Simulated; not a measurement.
# Pd2Ca, PBE: a self-consistent calculation at fixed positions

Program: an electronic-structure code (development build), plane waves with its own PAW datasets. The cell is strained, with displaced atoms. It was generated, and needn't be a real material.

## Input

Lengths are in Å, energies in eV and positions fractional. Keys for the starting density, mixing and convergence are left out.

```yaml
crystal:
  lattice:
    - [0.025423, 4.132006, -0.050119]
    - [4.08452, 0.025423, -0.040093]
    - [2.101648, 2.137064, -4.805467]
  atoms:
    - { symbol: Pd, position: [0.763827, 0.268062, 0.503568] }
    - { symbol: Pd, position: [0.248352, 0.75581, 0.485836] }
    - { symbol: Ca, position: [0.993557, 0.016181, 0.986628] }
kpoints:
  mp_grid: { grid: [5, 5, 4], shift: [0.5, 0.0, 0.0] }
magnetization:
  spin_polarized: false
scf:
  occupations: { method: gaussian, width: 0.1825 }
  lower_state_search: "off"
hamiltonian:
  pseudopotentials: { kind: paw }
  xc: pbe
basis:
  ecutwfc: 420
```

## Result

- Free energy: -15763.3054 eV per cell, -5254.4351 eV per atom (its zero depends on the PAW datasets)
- Energy extrapolated to zero smearing: -15763.2965 eV per cell
- Valence electrons: 46
- k-points at the start of the run: 51
- Spin: not polarised

Electrons near each atom are the smooth valence density's integral over a sphere (radii in Å: Pd 1.40, Ca 1.40). The spheres may overlap, only waves up to 11 Å⁻¹ are summed, and the values aren't ionic charges.

| Atom | Electrons |
|---|---|
| Pd 1 | 17.11 |
| Pd 2 | 17.11 |
| Ca 3 | 8.37 |

Long-wave Fourier components of the smooth valence density, as its integral over the cell times exp(-iG·r), in electrons:

| h k l | d, Å | Re | Im |
|---|---|---|---|
| 0 0 1 | 4.759 | -22.7 | -0.36 |
| 1 0 1 | 3.823 | 3.72 | 0.84 |
| 0 1 1 | 3.780 | 9.15 | -0.22 |
| 1 0 0 | 3.756 | 7.85 | 0.21 |
| 0 1 0 | 3.727 | 5.45 | -0.59 |
| 1 1 1 | 2.922 | -17.0 | 1.93 |
| 1 -1 0 | 2.887 | -17.1 | -0.05 |
| 1 0 2 | 2.546 | 7.88 | 1.08 |
| 0 1 2 | 2.529 | 1.78 | 0.34 |
| 1 1 2 | 2.525 | 24.3 | -0.40 |
| 1 0 -1 | 2.487 | 4.80 | -0.22 |
| 0 1 -1 | 2.482 | 4.25 | -0.82 |
| 1 -1 1 | 2.472 | 23.9 | 2.41 |
| 1 -1 -1 | 2.465 | 24.1 | 0.35 |

This state isn't known to be the ground state.
